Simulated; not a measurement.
# NiI2, a composed functional: a self-consistent calculation at fixed positions

Program: an electronic-structure code (development build), plane waves with its own PAW datasets. The cell is a known structure type with other elements put in, at an estimated volume. It was generated, and needn't be a real material.

## Input

Lengths are in Å, energies in eV and positions fractional. Keys for the starting density, mixing and convergence are left out.

```yaml
crystal:
  lattice:
    - [1.968781, 3.410029, 0.0]
    - [-1.968781, 3.410029, 0.0]
    - [0.0, 0.0, 6.612321]
  atoms:
    - { symbol: Ni, position: [0.0, 0.0, 0.0], spin: 2.0 }
    - { symbol: I, position: [0.33333, 0.33334, 0.25], spin: 0.0 }
    - { symbol: I, position: [0.66667, 0.66666, 0.75], spin: 0.0 }
kpoints:
  mp_grid: { grid: [5, 5, 3], shift: [0, 0, 0] }
magnetization:
  spin_polarized: true
scf:
  occupations: { method: fermi_dirac, width: 0.0474 }
hamiltonian:
  pseudopotentials: { kind: paw }
  xc:
    exchange: pbe
    correlation: pbe
    exx: { coeff: 0.179, omega: 0.163 }
basis:
  ecutwfc: 420
```

## Result

- Free energy: -20871.8947 eV per cell, -6957.2982 eV per atom (its zero depends on the PAW datasets)
- Energy extrapolated to zero smearing: -20871.8947 eV per cell
- Valence electrons: 52
- k-points at the start of the run: 12
- Spin: collinear
- Total spin moment of the cell: about 2.0 μB

Electrons near each atom are the smooth valence density's integral over a sphere (radii in Å: Ni 1.38, I 1.40). The spheres may overlap, only waves up to 11 Å⁻¹ are summed, and the values aren't ionic charges. The spin moments are the program's own, from other spheres that don't overlap.

| Atom | Electrons | Spin moment, μB |
|---|---|---|
| Ni 1 | 17.02 | 1.50 |
| I 2 | 15.11 | 0.17 |
| I 3 | 15.11 | 0.17 |

Long-wave Fourier components of the smooth valence density, as the integral over the cell of the density times exp(-iG·r), in electrons:

| h k l | d, Å | Re | Im |
|---|---|---|---|
| 0 0 1 | 6.612 | 16.7 | 0.00 |
| 0 1 0 | 3.410 | 3.04 | 0.00 |
| 1 0 0 | 3.410 | 3.04 | 0.00 |
| 1 1 0 | 3.410 | 3.04 | 0.00 |
| 0 0 2 | 3.306 | -7.81 | 0.00 |
| 0 1 1 | 3.031 | -4.15 | 0.00 |
| 0 1 -1 | 3.031 | 31.2 | 0.00 |
| 1 0 1 | 3.031 | -4.15 | 0.00 |
| 1 0 -1 | 3.031 | 31.2 | 0.00 |
| 1 1 1 | 3.031 | 31.2 | 0.00 |
| 1 1 -1 | 3.031 | -4.15 | 0.00 |
| 0 1 2 | 2.374 | 19.8 | 0.00 |
| 0 1 -2 | 2.374 | 19.8 | 0.00 |
| 1 0 2 | 2.374 | 19.8 | 0.00 |

This state isn't known to be the ground state.
